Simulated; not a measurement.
# N2Br2H8, r2SCAN: a self-consistent calculation at fixed positions

Program: an electronic-structure code (development build), plane waves with its own PAW datasets. The cell is strained, with displaced atoms. It was generated, and needn't be a real material.

## Input

Lengths are in Å, energies in eV and positions fractional. Keys for the starting density, mixing and convergence are left out.

```yaml
crystal:
  lattice:
    - [5.901443, 6.2e-05, 0.000123]
    - [6.2e-05, 5.901813, -0.000631]
    - [8.8e-05, -0.000448, 4.19032]
  atoms:
    - { symbol: "N", position: [0.993962, 0.983928, 0.999556] }
    - { symbol: "N", position: [0.500919, 0.499627, 0.965323] }
    - { symbol: Br, position: [0.017129, 0.504814, 0.478035] }
    - { symbol: Br, position: [0.503113, 0.008159, 0.535495] }
    - { symbol: H, position: [0.000523, 0.152252, 0.177295] }
    - { symbol: H, position: [0.340904, 0.513317, 0.118972] }
    - { symbol: H, position: [0.019924, 0.84401, 0.174555] }
    - { symbol: H, position: [0.656976, 0.503888, 0.149663] }
    - { symbol: H, position: [0.493221, 0.360953, 0.853107] }
    - { symbol: H, position: [0.847934, 0.992373, 0.877018] }
    - { symbol: H, position: [0.48917, 0.629301, 0.890473] }
    - { symbol: H, position: [0.154708, 0.992259, 0.842884] }
kpoints:
  mp_grid: { grid: [3, 3, 4], shift: [0.0, 0.0, 0.0] }
magnetization:
  spin_polarized: false
scf:
  occupations: { method: fermi_dirac }
  lower_state_search: "off"
hamiltonian:
  pseudopotentials: { kind: paw }
  xc: r2scan
basis:
  ecutwfc: 500
```

## Result

- Free energy: -6486.5941 eV per cell, -540.5495 eV per atom (its zero depends on the PAW datasets)
- Energy extrapolated to zero smearing: -6486.5941 eV per cell
- Valence electrons: 32
- k-points at the start of the run: 19
- Spin: not polarised

Electrons near each atom are the smooth valence density's integral over a sphere (radii in Å: N 1.02, Br 1.40, H 0.66). The spheres may overlap, only waves up to 11 Å⁻¹ are summed, and the values aren't ionic charges.

| Atom | Electrons |
|---|---|
| N 1 | 5.34 |
| N 2 | 5.70 |
| Br 3 | 6.08 |
| Br 4 | 6.10 |
| H 5 | 0.62 |
| H 6 | 0.74 |
| H 7 | 0.78 |
| H 8 | 0.65 |
| H 9 | 1.08 |
| H 10 | 0.96 |
| H 11 | 1.39 |
| H 12 | 0.72 |

Long-wave Fourier components of the smooth valence density, as its integral over the cell times exp(-iG·r), in electrons:

| h k l | d, Å | Re | Im |
|---|---|---|---|
| 0 1 0 | 5.902 | -0.14 | 0.46 |
| 1 0 0 | 5.901 | -0.04 | -0.51 |
| 0 0 1 | 4.190 | 2.42 | 1.09 |
| 1 1 0 | 4.173 | 2.36 | 1.54 |
| 1 -1 0 | 4.173 | 2.18 | -0.10 |
| 0 1 -1 | 3.417 | -0.32 | -0.49 |
| 1 0 1 | 3.417 | -0.20 | -2.59 |
| 1 0 -1 | 3.417 | -0.23 | 3.39 |
| 0 1 1 | 3.416 | -0.07 | 1.67 |
| 1 -1 1 | 2.957 | 13.9 | 0.41 |
| 1 1 -1 | 2.957 | 13.9 | -0.51 |
| 1 1 1 | 2.957 | 13.6 | 0.45 |
| 1 -1 -1 | 2.957 | 13.6 | -0.75 |
| 0 2 0 | 2.951 | 13.9 | 0.19 |

This state isn't known to be the ground state.
